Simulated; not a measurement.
# Mn, r2SCAN: a self-consistent calculation at fixed positions

Program: an electronic-structure code (development build), plane waves with its own PAW datasets. The system is an isolated atom, molecule or cluster in a periodic box.

## Input

Lengths are in Å, energies in eV and positions fractional. Keys for the starting density, mixing and convergence are left out.

```yaml
crystal:
  lattice:
    - [10.922093, 0.0, 0.0]
    - [0.0, 8.892411, 0.0]
    - [0.0, 0.0, 10.154566]
  atoms:
    - { symbol: Mn, position: [0.453959, 0.004801, 0.817059] }
kpoints:
  mp_grid: { grid: [1, 1, 1], shift: [0.0, 0.0, 0.0] }
magnetization:
  spin_polarized: false
scf:
  occupations: { method: fermi_dirac }
  lower_state_search: "off"
hamiltonian:
  pseudopotentials: { kind: paw }
  xc: r2scan
basis:
  ecutwfc: 500
```

## Result

- Free energy: -3895.3798 eV per cell, -3895.3798 eV per atom (its zero depends on the PAW datasets)
- Energy extrapolated to zero smearing: -3895.2506 eV per cell
- Valence electrons: 15
- k-points at the start of the run: 1
- Spin: not polarised

Electrons near each atom are the smooth valence density's integral over a sphere (radii in Å: Mn 1.40). The spheres may overlap, only waves up to 11 Å⁻¹ are summed, and the values aren't ionic charges.

| Atom | Electrons |
|---|---|
| Mn 1 | 13.69 |

Long-wave Fourier components of the smooth valence density, as its integral over the cell times exp(-iG·r), in electrons:

| h k l | d, Å | Re | Im |
|---|---|---|---|
| 1 0 0 | 10.922 | -13.8 | -4.12 |
| 0 0 1 | 10.155 | 5.88 | 13.1 |
| 0 1 0 | 8.892 | 14.2 | -0.43 |
| 1 0 1 | 7.437 | -1.83 | -13.8 |
| 1 0 -1 | 7.437 | -9.05 | 10.5 |
| 1 1 0 | 6.896 | -13.3 | -3.51 |
| 1 -1 0 | 6.896 | -13.0 | -4.31 |
| 0 1 1 | 6.690 | 5.95 | 12.3 |
| 0 1 -1 | 6.690 | 5.20 | -12.6 |
| 1 1 1 | 5.705 | -2.13 | -13.0 |
| 1 1 -1 | 5.705 | -8.32 | 10.3 |
| 1 -1 1 | 5.705 | -1.34 | -13.1 |
| 1 -1 -1 | 5.705 | -8.92 | 9.75 |
| 2 0 0 | 5.461 | 10.9 | 7.15 |

This state isn't known to be the ground state.
